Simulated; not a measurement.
# In8Ni2La2, PBE with spin-orbit coupling: a self-consistent calculation at fixed positions

Program: an electronic-structure code (development build), plane waves with its own PAW datasets. The cell matches entry 1536387 of the Crystallography Open Database, at 1.003 times its volume per atom.

## Input

Lengths are in Å, energies in eV and positions fractional. Keys for the starting density, mixing and convergence are left out.

```yaml
crystal:
  lattice:
    - [4.486865, 0.0, 0.0]
    - [2.243432, -8.456669, 0.0]
    - [0.0, 0.0, -7.228838]
  atoms:
    - { symbol: In, position: [0.5, 0.0, 0.0] }
    - { symbol: In, position: [0.5, 0.0, 0.5] }
    - { symbol: Ni, position: [0.77329, 0.45342, 0.75] }
    - { symbol: Ni, position: [0.22671, 0.54658, 0.25] }
    - { symbol: In, position: [0.31135, 0.3773, 0.9506] }
    - { symbol: In, position: [0.68865, 0.6227, 0.4506] }
    - { symbol: In, position: [0.68865, 0.6227, 0.0494] }
    - { symbol: In, position: [0.31135, 0.3773, 0.5494] }
    - { symbol: La, position: [0.11786, 0.76428, 0.75] }
    - { symbol: La, position: [0.88214, 0.23572, 0.25] }
    - { symbol: In, position: [0.92409, 0.15182, 0.75] }
    - { symbol: In, position: [0.07591, 0.84818, 0.25] }
kpoints:
  mp_grid: { grid: [4, 2, 3], shift: [0.0, 0.0, 0.5] }
magnetization:
  noncollinear: true
  spin_orbit: true
scf:
  occupations: { method: cold, width: 0.0337 }
hamiltonian:
  pseudopotentials: { kind: paw_fr }
  xc: pbe
basis:
  ecutwfc: 420
```

## Result

- Free energy: -68993.8687 eV per cell, -5749.4891 eV per atom (its zero depends on the PAW datasets)
- Energy extrapolated to zero smearing: -68993.8685 eV per cell
- Valence electrons: 162
- k-points at the start of the run: 12
- Spin: spinor wavefunctions, with every site's spin moment under 0.01 μB

Electrons near each atom are the smooth valence density's integral over a sphere (radii in Å: In 1.40, Ni 1.38, La 1.40). The spheres may overlap, only waves up to 11 Å⁻¹ are summed, and the values aren't ionic charges.

| Atom | Electrons |
|---|---|
| In 1 | 11.46 |
| In 2 | 11.46 |
| Ni 3 | 17.68 |
| Ni 4 | 17.68 |
| In 5 | 11.58 |
| In 6 | 11.58 |
| In 7 | 11.58 |
| In 8 | 11.58 |
| La 9 | 8.20 |
| La 10 | 8.20 |
| In 11 | 11.54 |
| In 12 | 11.54 |

Long-wave Fourier components of the smooth valence density, as its integral over the cell times exp(-iG·r), in electrons:

| h k l | d, Å | Re | Im |
|---|---|---|---|
| 0 1 0 | 8.457 | -28.1 | 0.00 |
| 0 1 1 | 5.495 | 20.7 | 0.00 |
| 0 1 -1 | 5.495 | -20.7 | 0.00 |
| 1 0 0 | 4.337 | -2.80 | 0.00 |
| 1 1 0 | 4.337 | -2.80 | 0.00 |
| 0 2 0 | 4.228 | 27.6 | 0.00 |
| 1 0 1 | 3.719 | -20.4 | 0.00 |
| 1 0 -1 | 3.719 | 20.4 | 0.00 |
| 1 1 1 | 3.719 | 20.4 | 0.00 |
| 1 1 -1 | 3.719 | -20.4 | 0.00 |
| 0 2 1 | 3.650 | -12.4 | 0.00 |
| 0 2 -1 | 3.650 | 12.4 | 0.00 |
| 0 0 2 | 3.614 | -11.7 | 0.00 |
| 1 -1 0 | 3.511 | -1.77 | 0.00 |

This state isn't known to be the ground state.
